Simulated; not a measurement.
# Pb2As4O8, PBE: a self-consistent calculation at fixed positions

Program: an electronic-structure code (development build), plane waves with its own PAW datasets. The cell is a known structure type with other elements put in, then strained and with its atoms displaced. It was generated, and needn't be a real material.

## Input

Lengths are in Å, energies in eV and positions fractional. Keys for the starting density, mixing and convergence are left out.

```yaml
crystal:
  lattice:
    - [2.992693, 0.005982, 4.710512]
    - [0.033142, 8.812522, -0.009698]
    - [-2.4881, -0.01466, 4.649533]
  atoms:
    - { symbol: Pb, position: [0.944643, 0.752556, 0.029087] }
    - { symbol: Pb, position: [0.06453, 0.2515, 0.972467] }
    - { symbol: As, position: [0.654183, 0.938538, 0.642816] }
    - { symbol: As, position: [0.328479, 0.057817, 0.287776] }
    - { symbol: As, position: [0.34582, 0.456975, 0.316169] }
    - { symbol: As, position: [0.673201, 0.547084, 0.607712] }
    - { symbol: O, position: [0.61398, 0.935322, 0.022728] }
    - { symbol: O, position: [0.609904, 0.569298, 0.035745] }
    - { symbol: O, position: [0.995419, 0.995362, 0.367481] }
    - { symbol: O, position: [0.990841, 0.498166, 0.327365] }
    - { symbol: O, position: [0.39083, 0.046216, 0.617647] }
    - { symbol: O, position: [0.39885, 0.448961, 0.601595] }
    - { symbol: O, position: [0.373856, 0.24355, 0.155349] }
    - { symbol: O, position: [0.623404, 0.748065, 0.525203] }
kpoints:
  mp_grid: { grid: [4, 2, 4], shift: [0.0, 0.0, 0.5] }
magnetization:
  spin_polarized: false
scf:
  occupations: { method: fermi_dirac }
  lower_state_search: "off"
hamiltonian:
  pseudopotentials: { kind: paw }
  xc: pbe
basis:
  ecutwfc: 420
```

## Result

- Free energy: -47763.2292 eV per cell, -3411.6592 eV per atom (its zero depends on the PAW datasets)
- Energy extrapolated to zero smearing: -47763.1536 eV per cell
- Valence electrons: 136
- k-points at the start of the run: 16
- Spin: not polarised

Electrons near each atom are the smooth valence density's integral over a sphere (radii in Å: Pb 1.40, As 1.40, O 0.95). The spheres may overlap, only waves up to 11 Å⁻¹ are summed, and the values aren't ionic charges.

| Atom | Electrons |
|---|---|
| Pb 1 | 11.87 |
| Pb 2 | 11.84 |
| As 3 | 15.30 |
| As 4 | 15.42 |
| As 5 | 15.37 |
| As 6 | 15.39 |
| O 7 | 5.72 |
| O 8 | 5.69 |
| O 9 | 5.80 |
| O 10 | 5.79 |
| O 11 | 5.72 |
| O 12 | 5.92 |
| O 13 | 5.76 |
| O 14 | 5.78 |

Long-wave Fourier components of the smooth valence density, as its integral over the cell times exp(-iG·r), in electrons:

| h k l | d, Å | Re | Im |
|---|---|---|---|
| 0 1 0 | 8.812 | -0.48 | 2.03 |
| 1 0 0 | 4.861 | -19.6 | 0.25 |
| 1 0 1 | 4.677 | -5.15 | -10.0 |
| 0 0 1 | 4.593 | -10.6 | -13.3 |
| 0 2 0 | 4.406 | 33.4 | 0.28 |
| 1 1 0 | 4.267 | -31.9 | -2.67 |
| 1 -1 0 | 4.246 | 32.6 | -0.82 |
| 1 -1 1 | 4.135 | -15.6 | -6.37 |
| 1 1 1 | 4.127 | 6.28 | 4.11 |
| 0 1 -1 | 4.086 | 14.7 | -7.07 |
| 0 1 1 | 4.061 | -7.82 | -2.14 |
| 1 2 0 | 3.274 | -29.4 | -0.20 |
| 1 -2 0 | 3.256 | -24.0 | -0.08 |
| 1 -2 1 | 3.211 | -31.0 | -4.57 |

This state isn't known to be the ground state.
